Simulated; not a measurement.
# Sb4Cu2Pr2, r2SCAN: a self-consistent calculation at fixed positions

Program: an electronic-structure code (development build), plane waves with its own PAW datasets. The cell is strained, with displaced atoms. It was generated, and needn't be a real material.

## Input

Lengths are in Å, energies in eV and positions fractional. Keys for the starting density, mixing and convergence are left out.

```yaml
crystal:
  lattice:
    - [4.431148, 0.0067, 0.010742]
    - [0.0067, 4.435841, 0.000218]
    - [0.025358, 0.000515, 10.480004]
  atoms:
    - { symbol: Sb, position: [0.254197, 0.251089, 0.65959] }
    - { symbol: Sb, position: [0.746173, 0.740472, 0.341181] }
    - { symbol: Cu, position: [0.737178, 0.265964, 0.993475] }
    - { symbol: Cu, position: [0.248698, 0.777772, 0.990044] }
    - { symbol: Pr, position: [0.238626, 0.233979, 0.255274] }
    - { symbol: Pr, position: [0.739094, 0.75264, 0.747856] }
    - { symbol: Sb, position: [0.723912, 0.248824, 0.494132] }
    - { symbol: Sb, position: [0.242653, 0.743361, 0.497646] }
kpoints:
  mp_grid: { grid: [4, 4, 2], shift: [0.0, 0.0, 0.0] }
magnetization:
  spin_polarized: true
scf:
  occupations: { method: gaussian, width: 0.0882 }
hamiltonian:
  pseudopotentials: { kind: paw }
  xc: r2scan
basis:
  ecutwfc: 500
```

## Result

- Free energy: -53151.7847 eV per cell, -6643.9731 eV per atom (its zero depends on the PAW datasets)
- Energy extrapolated to zero smearing: -53151.7691 eV per cell
- Valence electrons: 124
- k-points at the start of the run: 20
- Spin: collinear
- Total spin moment of the cell: about 6.1 μB

Electrons near each atom are the smooth valence density's integral over a sphere (radii in Å: Sb 1.40, Cu 1.40, Pr 1.40). The spheres may overlap, only waves up to 11 Å⁻¹ are summed, and the values aren't ionic charges. The spin moments are the program's own, from other spheres that don't overlap.

| Atom | Electrons | Spin moment, μB |
|---|---|---|
| Sb 1 | 13.35 | 0.08 |
| Sb 2 | 13.43 | 0.06 |
| Cu 3 | 18.08 | 0.02 |
| Cu 4 | 18.08 | 0.03 |
| Pr 5 | 10.47 | 2.44 |
| Pr 6 | 10.46 | 2.42 |
| Sb 7 | 13.43 | 0.06 |
| Sb 8 | 13.41 | 0.08 |

Long-wave Fourier components of the smooth valence density, as its integral over the cell times exp(-iG·r), in electrons:

| h k l | d, Å | Re | Im |
|---|---|---|---|
| 0 0 1 | 10.480 | -7.26 | 1.24 |
| 0 0 2 | 5.240 | 29.6 | 5.30 |
| 0 1 0 | 4.436 | 1.07 | -0.17 |
| 1 0 0 | 4.431 | -3.12 | -0.22 |
| 1 0 1 | 4.088 | 3.70 | -0.90 |
| 0 1 1 | 4.085 | 4.07 | -0.10 |
| 0 1 -1 | 4.085 | -0.20 | 0.03 |
| 1 0 -1 | 4.074 | -2.94 | 1.35 |
| 0 0 3 | 3.493 | 31.8 | 3.08 |
| 1 0 2 | 3.392 | -18.7 | -0.17 |
| 0 1 2 | 3.386 | -16.8 | -0.38 |
| 0 1 -2 | 3.385 | 17.4 | 0.06 |
| 1 0 -2 | 3.375 | 14.6 | 0.08 |
| 1 1 0 | 3.140 | 17.5 | -2.17 |

This state isn't known to be the ground state. An open f shell has many self-consistent states, and a run often ends in a higher one.
